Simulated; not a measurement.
# WOCl4, PBE with spin-orbit coupling: a self-consistent calculation at fixed positions

Program: an electronic-structure code (development build), plane waves with its own PAW datasets. The cell is strained, with displaced atoms. It was generated, and needn't be a real material.

## Input

Lengths are in Å, energies in eV and positions fractional. Keys for the starting density, mixing and convergence are left out.

```yaml
crystal:
  lattice:
    - [0.01361, 0.022278, 3.978016]
    - [4.248901, -4.313904, 1.979809]
    - [4.209169, 4.287783, -1.950919]
  atoms:
    - { symbol: W, position: [0.987395, 0.006922, 0.010979], spin: 1, spin_axis: [0.66629, 0.67874, -0.30882] }
    - { symbol: O, position: [0.518517, 0.980217, 0.998234] }
    - { symbol: Cl, position: [0.384893, 0.801538, 0.318847] }
    - { symbol: Cl, position: [0.084694, 0.679286, 0.80425] }
    - { symbol: Cl, position: [0.806912, 0.190043, 0.666865] }
    - { symbol: Cl, position: [0.051998, 0.297832, 0.197748] }
kpoints:
  mp_grid: { grid: [5, 3, 3], shift: [0.5, 0.0, 0.5] }
magnetization:
  noncollinear: true
  spin_orbit: true
scf:
  occupations: { method: fermi_dirac, width: 0.017 }
hamiltonian:
  pseudopotentials: { kind: paw_fr }
  xc: pbe
basis:
  ecutwfc: 420
```

## Result

- Free energy: -15298.6862 eV per cell, -2549.7810 eV per atom (its zero depends on the PAW datasets)
- Energy extrapolated to zero smearing: -15298.6862 eV per cell
- Valence electrons: 48
- k-points at the start of the run: 45
- Spin: spinor wavefunctions, with every site's spin moment under 0.01 μB

Electrons near each atom are the smooth valence density's integral over a sphere (radii in Å: W 1.40, O 0.95, Cl 1.28). The spheres may overlap, only waves up to 11 Å⁻¹ are summed, and the values aren't ionic charges.

| Atom | Electrons |
|---|---|
| W 1 | 12.74 |
| O 2 | 5.67 |
| Cl 3 | 6.22 |
| Cl 4 | 6.22 |
| Cl 5 | 6.18 |
| Cl 6 | 6.35 |

Long-wave Fourier components of the smooth valence density, as the integral over the cell of the density times exp(-iG·r), in electrons:

| h k l | d, Å | Re | Im |
|---|---|---|---|
| 0 1 0 | 6.057 | 16.8 | 0.09 |
| 0 0 1 | 6.020 | 15.4 | -0.87 |
| 0 1 -1 | 4.312 | 12.3 | 1.67 |
| 0 1 1 | 4.229 | 11.4 | -0.57 |
| 1 0 0 | 3.627 | 9.74 | -1.18 |
| 1 1 0 | 3.609 | 7.53 | -2.82 |
| 1 1 -1 | 3.597 | 11.0 | -2.11 |
| 1 0 -1 | 3.590 | 12.0 | -3.97 |
| 0 2 0 | 3.029 | 0.88 | -0.64 |
| 0 0 2 | 3.010 | 1.90 | -1.21 |
| 1 0 1 | 2.778 | 0.72 | 1.91 |
| 1 -1 0 | 2.776 | -4.98 | 6.71 |
| 1 1 1 | 2.758 | -8.03 | 4.50 |
| 1 2 -1 | 2.757 | -6.97 | 4.26 |

This state isn't known to be the ground state.
